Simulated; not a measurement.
# Gd2S4, a composed functional: a self-consistent calculation at fixed positions

Program: an electronic-structure code (development build), plane waves with its own PAW datasets. The cell is a slab in vacuum. It was generated, and needn't be a real material.

## Input

Lengths are in Å, energies in eV and positions fractional. Keys for the starting density, mixing and convergence are left out.

```yaml
crystal:
  lattice:
    - [5.58917, 0.0, 0.0]
    - [-2.763728, -4.768431, 0.0]
    - [0.0, 0.0, 12.550078]
  atoms:
    - { symbol: Gd, position: [0.949797, 0.076697, 0.067022], spin: 7.0 }
    - { symbol: Gd, position: [0.607109, 0.400805, 0.153525], spin: 7.0 }
    - { symbol: S, position: [0.587205, 0.879666, 0.28803], spin: 0.0 }
    - { symbol: S, position: [0.264471, 0.72292, 0.105668], spin: 0.0 }
    - { symbol: S, position: [0.097663, 0.87649, 0.292969], spin: 0.0 }
    - { symbol: S, position: [0.095491, 0.379319, 0.291715], spin: 0.0 }
kpoints:
  mp_grid: { grid: [4, 4, 1], shift: [0.5, 0.5, 0.0] }
magnetization:
  spin_polarized: true
scf:
  occupations: { method: gaussian, width: 0.0368 }
hamiltonian:
  pseudopotentials: { kind: paw }
  xc: { exchange: rpw86, correlation: pbe }
basis:
  ecutwfc: 420
```

## Result

- Free energy: -22456.7678 eV per cell, -3742.7946 eV per atom (its zero depends on the PAW datasets)
- Energy extrapolated to zero smearing: -22456.7646 eV per cell
- Valence electrons: 60
- k-points at the start of the run: 8
- Spin: collinear
- Total spin moment of the cell: about 14.3 μB

Electrons near each atom are the smooth valence density's integral over a sphere (radii in Å: Gd 1.40, S 1.32). The spheres may overlap, only waves up to 11 Å⁻¹ are summed, and the values aren't ionic charges. The spin moments are the program's own, from other spheres that don't overlap.

| Atom | Electrons | Spin moment, μB |
|---|---|---|
| Gd 1 | 15.66 | 7.02 |
| Gd 2 | 15.61 | 7.01 |
| S 3 | 5.03 | -0.09 |
| S 4 | 5.15 | -0.12 |
| S 5 | 5.04 | -0.08 |
| S 6 | 5.04 | -0.09 |

Long-wave Fourier components of the smooth valence density, as its integral over the cell times exp(-iG·r), in electrons:

| h k l | d, Å | Re | Im |
|---|---|---|---|
| 0 0 1 | 12.550 | 25.5 | -41.4 |
| 0 0 2 | 6.275 | -6.83 | -23.4 |
| 1 0 0 | 4.836 | 5.37 | 5.80 |
| 1 -1 0 | 4.808 | 7.84 | 1.87 |
| 0 1 0 | 4.768 | 3.33 | -7.04 |
| 1 0 1 | 4.512 | 8.00 | 6.30 |
| 1 0 -1 | 4.512 | 0.72 | 5.51 |
| 1 -1 1 | 4.490 | 5.48 | -1.94 |
| 1 -1 -1 | 4.490 | 9.71 | 4.62 |
| 0 1 1 | 4.457 | -0.45 | -5.90 |
| 0 1 -1 | 4.457 | 7.00 | -9.04 |
| 0 0 3 | 4.183 | -2.29 | -11.1 |
| 1 0 2 | 3.830 | 16.5 | 2.75 |
| 1 0 -2 | 3.830 | 0.89 | -1.36 |

This state isn't known to be the ground state.
